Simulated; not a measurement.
# K3SrS2O8, r2SCAN: a self-consistent calculation at fixed positions

Program: an electronic-structure code (development build), plane waves with its own PAW datasets. The cell is a crystal's, with a point defect. It was generated, and needn't be a real material.

## Input

Lengths are in Å, energies in eV and positions fractional. Keys for the starting density, mixing and convergence are left out.

```yaml
crystal:
  lattice:
    - [2.795089, 4.749384, 0.075867]
    - [-2.979457, 4.855829, 0.029812]
    - [0.059263, 0.078511, 7.238936]
  atoms:
    - { symbol: K, position: [0.005338, 0.99338, 0.01193] }
    - { symbol: Sr, position: [0.004116, 0.019787, 0.491437] }
    - { symbol: K, position: [0.662278, 0.687461, 0.674573] }
    - { symbol: K, position: [0.315015, 0.367835, 0.330657] }
    - { symbol: S, position: [0.679563, 0.648444, 0.241585] }
    - { symbol: S, position: [0.334151, 0.326616, 0.780355] }
    - { symbol: O, position: [0.684425, 0.640758, 0.015364] }
    - { symbol: O, position: [0.345886, 0.350639, 0.982714] }
    - { symbol: O, position: [0.809713, 0.373738, 0.286105] }
    - { symbol: O, position: [0.821877, 0.809658, 0.308892] }
    - { symbol: O, position: [0.401244, 0.780166, 0.313527] }
    - { symbol: O, position: [0.189749, 0.636571, 0.710226] }
    - { symbol: O, position: [0.628778, 0.169091, 0.690133] }
    - { symbol: O, position: [0.188647, 0.17267, 0.712305] }
kpoints:
  mp_grid: { grid: [4, 4, 3], shift: [0.0, 0.0, 0.5] }
magnetization:
  spin_polarized: false
scf:
  occupations: { method: fermi_dirac }
  lower_state_search: "off"
hamiltonian:
  pseudopotentials: { kind: paw }
  xc: r2scan
basis:
  ecutwfc: 500
```

## Result

- Free energy: -14545.9684 eV per cell, -1038.9977 eV per atom (its zero depends on the PAW datasets)
- Energy extrapolated to zero smearing: -14545.9218 eV per cell
- Valence electrons: 97
- k-points at the start of the run: 26
- Spin: not polarised

Electrons near each atom are the smooth valence density's integral over a sphere (radii in Å: K 1.40, Sr 1.40, S 1.32, O 0.95). The spheres may overlap, only waves up to 11 Å⁻¹ are summed, and the values aren't ionic charges.

| Atom | Electrons |
|---|---|
| K 1 | 7.85 |
| Sr 2 | 8.32 |
| K 3 | 7.92 |
| K 4 | 7.91 |
| S 5 | 9.74 |
| S 6 | 8.90 |
| O 7 | 5.74 |
| O 8 | 5.93 |
| O 9 | 6.09 |
| O 10 | 5.91 |
| O 11 | 6.07 |
| O 12 | 5.79 |
| O 13 | 5.89 |
| O 14 | 5.93 |

Long-wave Fourier components of the smooth valence density, as its integral over the cell times exp(-iG·r), in electrons:

| h k l | d, Å | Re | Im |
|---|---|---|---|
| 0 0 1 | 7.237 | -5.67 | -0.52 |
| 0 1 0 | 5.031 | -3.47 | 1.38 |
| 1 0 0 | 4.865 | -1.10 | 0.45 |
| 1 1 0 | 4.799 | 0.19 | -0.11 |
| 0 1 -1 | 4.136 | -12.2 | -4.56 |
| 0 1 1 | 4.125 | 3.22 | 2.45 |
| 1 0 1 | 4.086 | 7.27 | -1.75 |
| 1 1 1 | 4.041 | -9.72 | -1.60 |
| 1 0 -1 | 3.991 | -10.9 | 1.32 |
| 1 1 -1 | 3.959 | 5.88 | 2.73 |
| 0 0 2 | 3.618 | -14.9 | 1.81 |
| 0 1 -2 | 2.942 | 7.40 | 1.46 |
| 1 0 2 | 2.939 | 13.9 | -0.32 |
| 0 1 2 | 2.933 | 11.0 | -3.53 |

This state isn't known to be the ground state.
